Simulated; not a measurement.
# Pt7Gd4Sn4, PBE: a self-consistent calculation at fixed positions

Program: an electronic-structure code (development build), plane waves with its own PAW datasets. The cell is a crystal's, with a point defect. It was generated, and needn't be a real material.

## Input

Lengths are in Å, energies in eV and positions fractional. Keys for the starting density, mixing and convergence are left out.

```yaml
crystal:
  lattice:
    - [7.053834, 4.06196, 0.073445]
    - [-2.345684, 4.052271, -0.027013]
    - [2.454566, 4.05273, 9.426908]
  atoms:
    - { symbol: Pt, position: [0.359893, 0.698158, 0.604751] }
    - { symbol: Pt, position: [0.876639, 0.269957, 0.560294] }
    - { symbol: Pt, position: [0.774281, 0.403736, 0.12066] }
    - { symbol: Pt, position: [0.218637, 0.50769, 0.917063] }
    - { symbol: Pt, position: [0.706454, 0.101047, 0.909667] }
    - { symbol: Pt, position: [0.142643, 0.80193, 0.399691] }
    - { symbol: Pt, position: [0.629968, 0.303409, 0.422744] }
    - { symbol: Gd, position: [0.021711, 0.289714, 0.276451], spin: 7.0 }
    - { symbol: Gd, position: [0.562825, 0.868951, 0.190734], spin: -7.0 }
    - { symbol: Gd, position: [0.422711, 0.119997, 0.772934], spin: 7.0 }
    - { symbol: Gd, position: [0.940432, 0.573135, 0.772973], spin: -7.0 }
    - { symbol: Sn, position: [0.940965, 0.012213, 0.000702] }
    - { symbol: Sn, position: [0.560888, 0.465342, 0.994325] }
    - { symbol: Sn, position: [0.233794, 0.254056, 0.52414] }
    - { symbol: Sn, position: [0.804309, 0.730408, 0.511574] }
kpoints:
  mp_grid: { grid: [3, 4, 2], shift: [0.0, 0.0, 0.0] }
magnetization:
  spin_polarized: true
scf:
  occupations: { method: fermi_dirac }
hamiltonian:
  pseudopotentials: { kind: paw }
  xc: pbe
basis:
  ecutwfc: 420
```

## Result

- Free energy: -149092.9067 eV per cell, -9939.5271 eV per atom (its zero depends on the PAW datasets)
- Energy extrapolated to zero smearing: -149092.7422 eV per cell
- Valence electrons: 254
- k-points at the start of the run: 14
- Spin: collinear

Electrons near each atom are the smooth valence density's integral over a sphere (radii in Å: Pt 1.40, Gd 1.40, Sn 1.40). The spheres may overlap, only waves up to 11 Å⁻¹ are summed, and the values aren't ionic charges. The spin moments are the program's own, from other spheres that don't overlap.

| Atom | Electrons | Spin moment, μB |
|---|---|---|
| Pt 1 | 16.84 | 0.00 |
| Pt 2 | 17.29 | 0.00 |
| Pt 3 | 17.20 | 0.00 |
| Pt 4 | 16.87 | 0.00 |
| Pt 5 | 17.54 | -0.01 |
| Pt 6 | 17.03 | 0.00 |
| Pt 7 | 16.82 | 0.00 |
| Gd 8 | 15.76 | 6.88 |
| Gd 9 | 15.86 | -6.87 |
| Gd 10 | 15.66 | 6.89 |
| Gd 11 | 15.79 | -6.86 |
| Sn 12 | 12.52 | 0.00 |
| Sn 13 | 12.78 | 0.00 |
| Sn 14 | 12.23 | 0.00 |
| Sn 15 | 12.68 | 0.00 |

Long-wave Fourier components of the smooth valence density, as the integral over the cell of the density times exp(-iG·r), in electrons:

| h k l | d, Å | Re | Im |
|---|---|---|---|
| 0 0 1 | 9.402 | -8.30 | 9.01 |
| 1 0 1 | 7.519 | 5.00 | 16.0 |
| 1 0 0 | 7.421 | 8.89 | 24.9 |
| 1 0 2 | 5.010 | 18.1 | 25.0 |
| 1 0 -1 | 4.923 | -28.3 | 25.8 |
| 0 0 2 | 4.701 | 34.1 | 12.0 |
| 0 1 0 | 4.556 | -18.9 | -26.3 |
| 0 1 1 | 4.531 | -2.36 | -11.8 |
| 2 0 1 | 4.069 | -38.4 | -21.3 |
| 1 -1 0 | 4.062 | -37.0 | 6.73 |
| 1 1 1 | 4.055 | -30.8 | 3.04 |
| 0 1 -1 | 3.772 | 1.94 | -1.57 |
| 2 0 2 | 3.759 | 0.76 | -10.2 |
| 1 -1 1 | 3.755 | 8.56 | 8.13 |

This state isn't known to be the ground state.
